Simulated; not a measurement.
# BiF3, HSE06: a self-consistent calculation at fixed positions

Program: an electronic-structure code (development build), plane waves with its own PAW datasets. The cell matches entry 1534377 of the Crystallography Open Database, at 0.988 times its volume per atom.

## Input

Lengths are in Å, energies in eV and positions fractional. Keys for the starting density, mixing and convergence are left out.

```yaml
crystal:
  lattice:
    - [0.0, 2.919084, 2.919084]
    - [2.919084, 0.0, 2.919084]
    - [2.919084, 2.919084, 0.0]
  atoms:
    - { symbol: Bi, position: [0.0, 0.0, 0.0] }
    - { symbol: F, position: [0.5, 0.5, 0.5] }
    - { symbol: F, position: [0.25, 0.25, 0.25] }
    - { symbol: F, position: [0.75, 0.75, 0.75] }
kpoints:
  mp_grid: { grid: [3, 3, 3], shift: [0, 0, 0] }
magnetization:
  spin_polarized: false
scf:
  occupations: { method: fermi_dirac, width: 0.0405 }
hamiltonian:
  pseudopotentials: { kind: paw }
  xc: hse06
basis:
  ecutwfc: 420
```

## Result

The hybrid ran on the mesh above. Its free energy and density were then corrected to a 5×5×5 mesh, by adding the change that a PBE run showed between the two meshes.

- Free energy: -14824.6569 eV per cell, -3706.1642 eV per atom (its zero depends on the PAW datasets)
- Valence electrons: 36
- k-points at the start of the run: 4
- Spin: not polarised

Electrons near each atom are the smooth valence density's integral over a sphere (radii in Å: Bi 1.40, F 0.96). The spheres may overlap, only waves up to 11 Å⁻¹ are summed, and the values aren't ionic charges.

| Atom | Electrons |
|---|---|
| Bi 1 | 12.18 |
| F 2 | 6.71 |
| F 3 | 6.72 |
| F 4 | 6.72 |

Long-wave Fourier components of the smooth valence density, as its integral over the cell times exp(-iG·r), in electrons:

| h k l | d, Å | Re | Im |
|---|---|---|---|
| 0 0 1 | 3.371 | 2.71 | 0.00 |
| 0 1 0 | 3.371 | 2.71 | 0.00 |
| 1 0 0 | 3.371 | 2.71 | 0.00 |
| 1 1 1 | 3.371 | 2.71 | 0.00 |
| 0 1 1 | 2.919 | 2.18 | 0.00 |
| 1 0 1 | 2.919 | 2.18 | 0.00 |
| 1 1 0 | 2.919 | 2.18 | 0.00 |
| 0 1 -1 | 2.064 | 17.2 | 0.00 |
| 1 0 -1 | 2.064 | 17.2 | 0.00 |
| 1 1 2 | 2.064 | 17.2 | 0.00 |
| 1 -1 0 | 2.064 | 17.2 | 0.00 |
| 1 2 1 | 2.064 | 17.2 | 0.00 |
| 2 1 1 | 2.064 | 17.2 | 0.00 |
| 0 1 2 | 1.760 | 0.11 | 0.00 |

This state isn't known to be the ground state.
